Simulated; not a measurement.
# Zn5Y, a composed functional: a self-consistent calculation at fixed positions

Program: an electronic-structure code (development build), plane waves with its own PAW datasets. The cell is a crystal's, with a point defect. It was generated, and needn't be a real material.

## Input

Lengths are in Å, energies in eV and positions fractional. Keys for the starting density, mixing and convergence are left out.

```yaml
crystal:
  lattice:
    - [2.555769, 4.729984, -0.041193]
    - [-2.662213, 4.791439, 0.052081]
    - [-0.078828, 0.005313, 4.264268]
  atoms:
    - { symbol: Zn, position: [0.510358, 0.458646, 0.476227] }
    - { symbol: "Y", position: [0.528, 0.992723, 0.51028] }
    - { symbol: Zn, position: [0.028525, 0.450535, 0.501078] }
    - { symbol: Zn, position: [0.321991, 0.371422, 0.029793] }
    - { symbol: Zn, position: [0.700528, 0.648163, 0.991162] }
    - { symbol: Zn, position: [0.971742, 0.022137, 0.063144] }
kpoints:
  mp_grid: { grid: [3, 2, 3], shift: [0, 0, 0] }
magnetization:
  spin_polarized: false
scf:
  occupations: { method: fermi_dirac }
hamiltonian:
  pseudopotentials: { kind: paw }
  xc:
    exchange: pbe
    correlation: pbe
    exx: { coeff: 0.17, omega: 0.195 }
basis:
  ecutwfc: 420
```

## Result

The hybrid ran on the mesh above. Its free energy and density were then corrected to a 4×4×4 mesh, by adding the change that a PBE run showed between the two meshes.

- Free energy: -20442.9597 eV per cell, -3407.1599 eV per atom (its zero depends on the PAW datasets)
- Valence electrons: 71
- k-points at the start of the run: 10
- Spin: not polarised

Electrons near each atom are the smooth valence density's integral over a sphere (radii in Å: Zn 1.40, Y 1.40). The spheres may overlap, only waves up to 11 Å⁻¹ are summed, and the values aren't ionic charges.

| Atom | Electrons |
|---|---|
| Zn 1 | 11.48 |
| Y 2 | 9.27 |
| Zn 3 | 11.60 |
| Zn 4 | 11.50 |
| Zn 5 | 11.42 |
| Zn 6 | 10.95 |

Long-wave Fourier components of the smooth valence density, as its integral over the cell times exp(-iG·r), in electrons:

| h k l | d, Å | Re | Im |
|---|---|---|---|
| 1 1 0 | 4.760 | -7.26 | 3.34 |
| 0 1 0 | 4.618 | -14.8 | -5.98 |
| 1 0 0 | 4.530 | -5.29 | 2.50 |
| 0 0 1 | 4.262 | 1.72 | -6.06 |
| 0 1 1 | 3.185 | 5.60 | 3.40 |
| 1 1 1 | 3.178 | 7.97 | -4.78 |
| 1 1 -1 | 3.172 | 3.40 | 4.74 |
| 1 0 -1 | 3.153 | 8.24 | 3.74 |
| 0 1 -1 | 3.082 | 10.3 | 5.25 |
| 1 0 1 | 3.058 | 5.46 | 0.32 |
| 1 2 0 | 2.739 | 18.9 | -3.53 |
| 2 1 0 | 2.684 | 11.9 | -3.57 |
| 1 -1 0 | 2.607 | 18.5 | 4.39 |
| 2 2 0 | 2.380 | 17.0 | 6.39 |

This state isn't known to be the ground state.
